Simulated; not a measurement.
# Rb, PBE: a self-consistent calculation at fixed positions

Program: an electronic-structure code (development build), plane waves with its own PAW datasets. The system is an isolated atom, molecule or cluster in a periodic box.

## Input

Lengths are in Å, energies in eV and positions fractional. Keys for the starting density, mixing and convergence are left out.

```yaml
crystal:
  lattice:
    - [10.619099, 0.0, 0.0]
    - [0.0, 10.552907, 0.0]
    - [0.0, 0.0, 10.462475]
  atoms:
    - { symbol: Rb, position: [0.5, 0.5, 0.5], spin: 1.0 }
kpoints:
  mp_grid: { grid: [1, 1, 1], shift: [0.0, 0.0, 0.0] }
magnetization:
  spin_polarized: true
scf:
  occupations: { method: gaussian, width: 0.0101 }
hamiltonian:
  pseudopotentials: { kind: paw }
  xc: pbe
basis:
  ecutwfc: 420
```

## Result

- Free energy: -3266.6399 eV per cell, -3266.6399 eV per atom (its zero depends on the PAW datasets)
- Energy extrapolated to zero smearing: -3266.6399 eV per cell
- Valence electrons: 9
- k-points at the start of the run: 1
- Spin: collinear
- Total spin moment of the cell: about 1.0 μB

Electrons near each atom are the smooth valence density's integral over a sphere (radii in Å: Rb 1.40). The spheres may overlap, only waves up to 11 Å⁻¹ are summed, and the values aren't ionic charges. The spin moments are the program's own, from other spheres that don't overlap.

| Atom | Electrons | Spin moment, μB |
|---|---|---|
| Rb 1 | 7.42 | 0.93 |

Long-wave Fourier components of the smooth valence density, as its integral over the cell times exp(-iG·r), in electrons:

| h k l | d, Å | Re | Im |
|---|---|---|---|
| 1 0 0 | 10.619 | -8.17 | 0.00 |
| 0 1 0 | 10.553 | -8.16 | 0.00 |
| 0 0 1 | 10.463 | -8.15 | 0.00 |
| 1 1 0 | 7.485 | 7.53 | 0.00 |
| 1 -1 0 | 7.485 | 7.53 | 0.00 |
| 1 0 1 | 7.453 | 7.52 | 0.00 |
| 1 0 -1 | 7.453 | 7.52 | 0.00 |
| 0 1 1 | 7.430 | 7.52 | 0.00 |
| 0 1 -1 | 7.430 | 7.52 | 0.00 |
| 1 1 1 | 6.088 | -7.01 | 0.00 |
| 1 1 -1 | 6.088 | -7.01 | 0.00 |
| 1 -1 1 | 6.088 | -7.01 | 0.00 |
| 1 -1 -1 | 6.088 | -7.01 | 0.00 |
| 2 0 0 | 5.309 | 6.61 | 0.00 |

This state isn't known to be the ground state.
